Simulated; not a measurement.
# P4Nb4Zr4, LDA: a self-consistent calculation at fixed positions

Program: an electronic-structure code (development build), plane waves with its own PAW datasets. The cell is strained, with displaced atoms. It was generated, and needn't be a real material.

## Input

Lengths are in Å, energies in eV and positions fractional. Keys for the starting density, mixing and convergence are left out.

```yaml
crystal:
  lattice:
    - [6.757642, 0.015819, 0.002546]
    - [0.008202, 3.488485, -0.010156]
    - [0.003082, -0.023713, 8.192081]
  atoms:
    - { symbol: P, position: [0.26477, 0.205161, 0.641639] }
    - { symbol: P, position: [0.220851, 0.740294, 0.136099] }
    - { symbol: P, position: [0.764615, 0.247012, 0.873619] }
    - { symbol: P, position: [0.732661, 0.715662, 0.359744] }
    - { symbol: Nb, position: [0.134821, 0.262075, 0.928524] }
    - { symbol: Nb, position: [0.348803, 0.751815, 0.431294] }
    - { symbol: Nb, position: [0.626258, 0.260598, 0.548068] }
    - { symbol: Nb, position: [0.850047, 0.755118, 0.071241] }
    - { symbol: Zr, position: [0.029853, 0.236604, 0.316676] }
    - { symbol: Zr, position: [0.448927, 0.725107, 0.847501] }
    - { symbol: Zr, position: [0.533852, 0.226727, 0.168033] }
    - { symbol: Zr, position: [0.953895, 0.764037, 0.671547] }
kpoints:
  mp_grid: { grid: [3, 5, 3], shift: [0.5, 0.0, 0.5] }
magnetization:
  spin_polarized: false
scf:
  occupations: { method: fermi_dirac, width: 0.0354 }
  lower_state_search: "off"
hamiltonian:
  pseudopotentials: { kind: paw }
  xc: lda
basis:
  ecutwfc: 420
```

## Result

- Free energy: -36997.4183 eV per cell, -3083.1182 eV per atom (its zero depends on the PAW datasets)
- Energy extrapolated to zero smearing: -36997.4063 eV per cell
- Valence electrons: 120
- k-points at the start of the run: 23
- Spin: not polarised

Electrons near each atom are the smooth valence density's integral over a sphere (radii in Å: P 1.39, Nb 1.40, Zr 1.40). The spheres may overlap, only waves up to 11 Å⁻¹ are summed, and the values aren't ionic charges.

| Atom | Electrons |
|---|---|
| P 1 | 5.11 |
| P 2 | 5.18 |
| P 3 | 5.09 |
| P 4 | 5.23 |
| Nb 5 | 11.81 |
| Nb 6 | 11.74 |
| Nb 7 | 11.74 |
| Nb 8 | 11.86 |
| Zr 9 | 10.34 |
| Zr 10 | 10.26 |
| Zr 11 | 10.30 |
| Zr 12 | 10.21 |

Long-wave Fourier components of the smooth valence density, as its integral over the cell times exp(-iG·r), in electrons:

| h k l | d, Å | Re | Im |
|---|---|---|---|
| 0 0 1 | 8.192 | 1.71 | -2.50 |
| 1 0 0 | 6.758 | 0.07 | -0.47 |
| 1 0 1 | 5.215 | 9.47 | 0.74 |
| 1 0 -1 | 5.211 | 5.88 | -0.62 |
| 0 0 2 | 4.096 | 6.41 | 1.77 |
| 1 0 2 | 3.504 | 10.7 | -0.12 |
| 1 0 -2 | 3.502 | -18.6 | 1.88 |
| 0 1 0 | 3.488 | 0.41 | 0.04 |
| 2 0 0 | 3.379 | 8.89 | 1.27 |
| 0 1 -1 | 3.216 | 3.85 | 1.55 |
| 0 1 1 | 3.203 | -5.14 | -0.91 |
| 2 0 1 | 3.124 | -0.74 | 0.35 |
| 2 0 -1 | 3.123 | 1.00 | 0.56 |
| 1 1 0 | 3.106 | 1.28 | 0.41 |

This state isn't known to be the ground state.
